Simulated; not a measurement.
# Ir6SnTbBa2, PBE: a self-consistent calculation at fixed positions

Program: an electronic-structure code (development build), plane waves with its own PAW datasets. The cell is disordered. It was generated, and needn't be a real material.

## Input

Lengths are in Å, energies in eV and positions fractional. Keys for the starting density, mixing and convergence are left out.

```yaml
crystal:
  lattice:
    - [6.733468, 0.323862, -0.342015]
    - [1.380884, 5.145005, 0.762246]
    - [0.318818, -0.030941, 5.82027]
  atoms:
    - { symbol: Ir, position: [0.060646, 0.532888, 0.085481] }
    - { symbol: Ir, position: [0.674831, 0.489557, 0.421075] }
    - { symbol: Ir, position: [0.960188, 0.469251, 0.695288] }
    - { symbol: Ir, position: [0.237532, 0.680245, 0.606075] }
    - { symbol: Ir, position: [0.825129, 0.926822, 0.212809] }
    - { symbol: Ir, position: [0.029406, 0.132086, 0.434599] }
    - { symbol: Sn, position: [0.804465, 0.032519, 0.761043] }
    - { symbol: Tb, position: [0.478719, 0.013464, 0.48251] }
    - { symbol: Ba, position: [0.200798, 0.996985, 0.996102] }
    - { symbol: Ba, position: [0.500709, 0.386061, 0.005442] }
kpoints:
  mp_grid: { grid: [3, 4, 3], shift: [0.0, 0.0, 0.0] }
magnetization:
  spin_polarized: false
scf:
  occupations: { method: fermi_dirac }
  lower_state_search: "off"
hamiltonian:
  pseudopotentials: { kind: paw }
  xc: pbe
basis:
  ecutwfc: 420
```

## Result

- Free energy: -99468.0322 eV per cell, -9946.8032 eV per atom (its zero depends on the PAW datasets)
- Energy extrapolated to zero smearing: -99467.5244 eV per cell
- Valence electrons: 155
- k-points at the start of the run: 19
- Spin: not polarised

Electrons near each atom are the smooth valence density's integral over a sphere (radii in Å: Ir 1.40, Sn 1.40, Tb 1.40, Ba 1.40). The spheres may overlap, only waves up to 11 Å⁻¹ are summed, and the values aren't ionic charges.

| Atom | Electrons |
|---|---|
| Ir 1 | 16.13 |
| Ir 2 | 16.03 |
| Ir 3 | 16.29 |
| Ir 4 | 16.06 |
| Ir 5 | 16.22 |
| Ir 6 | 16.42 |
| Sn 7 | 12.68 |
| Tb 8 | 17.16 |
| Ba 9 | 7.77 |
| Ba 10 | 7.70 |

Long-wave Fourier components of the smooth valence density, as its integral over the cell times exp(-iG·r), in electrons:

| h k l | d, Å | Re | Im |
|---|---|---|---|
| 1 0 0 | 6.444 | 26.6 | 9.10 |
| 0 0 1 | 5.758 | -27.5 | -1.79 |
| 0 1 0 | 5.079 | 2.83 | 0.01 |
| 1 1 0 | 4.732 | 0.01 | 5.53 |
| 1 0 -1 | 4.388 | 2.50 | -6.83 |
| 1 0 1 | 4.205 | 19.2 | 0.49 |
| 0 1 1 | 4.144 | -8.73 | -6.32 |
| 1 1 1 | 3.879 | -5.97 | 26.4 |
| 0 1 -1 | 3.544 | -7.65 | 9.90 |
| 1 -1 0 | 3.513 | -17.4 | 7.85 |
| 1 1 -1 | 3.467 | -4.26 | 20.4 |
| 2 0 0 | 3.222 | 9.54 | -1.60 |
| 1 -1 -1 | 3.191 | 14.2 | 22.0 |
| 2 1 0 | 3.183 | -7.57 | 1.15 |

This state isn't known to be the ground state.
